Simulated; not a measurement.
# V2F4, r2SCAN: a self-consistent calculation at fixed positions

Program: an electronic-structure code (development build), plane waves with its own PAW datasets. The cell is a known structure type with other elements put in, at an estimated volume. It was generated, and needn't be a real material.

## Input

Lengths are in Å, energies in eV and positions fractional. Keys for the starting density, mixing and convergence are left out.

```yaml
crystal:
  lattice:
    - [2.55221219, 5.10442437, 2.55221219]
    - [2.55221219, 0.0, 2.55221219]
    - [-2.55221219, 0.0, 2.55221219]
  atoms:
    - { symbol: V, position: [0.0, 0.0, 0.0] }
    - { symbol: V, position: [0.5, 0.0, 0.5] }
    - { symbol: F, position: [0.25, 0.25, 0.0] }
    - { symbol: F, position: [0.75, 0.25, 0.5] }
    - { symbol: F, position: [0.25, 0.75, 0.5] }
    - { symbol: F, position: [0.75, 0.75, 0.0] }
kpoints:
  mp_grid: { grid: [4, 6, 5], shift: [0.0, 0.0, 0.0] }
magnetization:
  spin_polarized: true
scf:
  occupations: { method: gaussian, width: 0.0311 }
hamiltonian:
  pseudopotentials: { kind: paw }
  xc: r2scan
basis:
  ecutwfc: 500
```

## Result

- Free energy: -9077.9643 eV per cell, -1512.9941 eV per atom (its zero depends on the PAW datasets)
- Energy extrapolated to zero smearing: -9077.9643 eV per cell
- Valence electrons: 54
- k-points at the start of the run: 62 (the crystal's symmetry wasn't imposed)
- Spin: collinear
- Total spin moment of the cell: about 6.0 μB

Electrons near each atom are the smooth valence density's integral over a sphere (radii in Å: V 1.40, F 0.96). The spheres may overlap, only waves up to 11 Å⁻¹ are summed, and the values aren't ionic charges. The spin moments are the program's own, from other spheres that don't overlap.

| Atom | Electrons | Spin moment, μB |
|---|---|---|
| V 1 | 11.94 | 2.42 |
| V 2 | 11.94 | 2.42 |
| F 3 | 6.78 | 0.04 |
| F 4 | 6.78 | 0.04 |
| F 5 | 6.78 | 0.04 |
| F 6 | 6.78 | 0.04 |

Long-wave Fourier components of the smooth valence density, as its integral over the cell times exp(-iG·r), in electrons:

| h k l | d, Å | Re | Im |
|---|---|---|---|
| 0 1 0 | 2.947 | 16.6 | 0.00 |
| 1 0 1 | 2.947 | 16.6 | 0.00 |
| 1 0 -1 | 2.947 | 16.6 | 0.00 |
| 2 1 0 | 2.947 | 16.6 | 0.00 |
| 1 1 1 | 2.552 | -5.08 | 0.00 |
| 1 1 -1 | 2.552 | -5.08 | 0.00 |
| 2 0 0 | 2.552 | -5.04 | 0.00 |
| 0 1 1 | 2.283 | 0.05 | 0.00 |
| 0 1 -1 | 2.283 | -0.05 | 0.00 |
| 2 1 1 | 2.283 | -0.05 | 0.00 |
| 2 1 -1 | 2.283 | 0.05 | 0.00 |
| 2 0 1 | 2.084 | -0.06 | 0.00 |
| 2 0 -1 | 2.084 | 0.06 | 0.00 |
| 0 0 2 | 1.805 | 24.4 | 0.00 |

This state isn't known to be the ground state.
